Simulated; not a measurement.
# Na4HgP2, r2SCAN: a self-consistent calculation at fixed positions

Program: an electronic-structure code (development build), plane waves with its own PAW datasets. The cell matches entry 7222946 of the Crystallography Open Database, at 1.013 times its volume per atom.

## Input

Lengths are in Å, energies in eV and positions fractional. Keys for the starting density, mixing and convergence are left out.

```yaml
crystal:
  lattice:
    - [5.029446, 0.0, 0.0]
    - [-2.514723, 4.355633, 0.0]
    - [0.0, -2.903752, 8.518655]
  atoms:
    - { symbol: Na, position: [0.2075, 0.415, 0.6225] }
    - { symbol: Na, position: [0.7925, 0.585, 0.3775] }
    - { symbol: Hg, position: [0.0, 0.0, 0.0] }
    - { symbol: P, position: [0.0933, 0.1866, 0.2799] }
    - { symbol: P, position: [0.9067, 0.8134, 0.7201] }
    - { symbol: Na, position: [0.4019, 0.8038, 0.2057] }
    - { symbol: Na, position: [0.5981, 0.1962, 0.7943] }
kpoints:
  mp_grid: { grid: [4, 5, 2], shift: [0.0, 0.5, 0.5] }
magnetization:
  spin_polarized: false
scf:
  occupations: { method: gaussian, width: 0.2848 }
  lower_state_search: "off"
hamiltonian:
  pseudopotentials: { kind: paw }
  xc: r2scan
basis:
  ecutwfc: 500
```

## Result

- Free energy: -21303.9069 eV per cell, -3043.4153 eV per atom (its zero depends on the PAW datasets)
- Energy extrapolated to zero smearing: -21303.9068 eV per cell
- Valence electrons: 66
- k-points at the start of the run: 20
- Spin: not polarised

Electrons near each atom are the smooth valence density's integral over a sphere (radii in Å: Na 1.40, Hg 1.40, P 1.39). The spheres may overlap, only waves up to 11 Å⁻¹ are summed, and the values aren't ionic charges.

| Atom | Electrons |
|---|---|
| Na 1 | 8.25 |
| Na 2 | 8.25 |
| Hg 3 | 18.75 |
| P 4 | 4.47 |
| P 5 | 4.47 |
| Na 6 | 8.25 |
| Na 7 | 8.25 |

Long-wave Fourier components of the smooth valence density, as its integral over the cell times exp(-iG·r), in electrons:

| h k l | d, Å | Re | Im |
|---|---|---|---|
| 0 0 1 | 8.519 | 9.43 | 0.00 |
| 0 1 -1 | 4.294 | 12.8 | 0.00 |
| 1 0 0 | 4.294 | 12.8 | 0.00 |
| 1 -1 0 | 4.294 | 12.8 | 0.00 |
| 0 0 2 | 4.259 | -2.91 | 0.00 |
| 0 1 0 | 4.123 | 9.90 | 0.00 |
| 1 0 -1 | 4.123 | 9.90 | 0.00 |
| 1 -1 1 | 4.123 | 9.90 | 0.00 |
| 0 1 -2 | 3.599 | 6.42 | 0.00 |
| 1 0 1 | 3.599 | 6.42 | 0.00 |
| 1 -1 -1 | 3.599 | 6.42 | 0.00 |
| 0 1 1 | 3.315 | 36.4 | 0.00 |
| 1 0 -2 | 3.315 | 36.4 | 0.00 |
| 1 -1 2 | 3.315 | 36.4 | 0.00 |

This state isn't known to be the ground state.
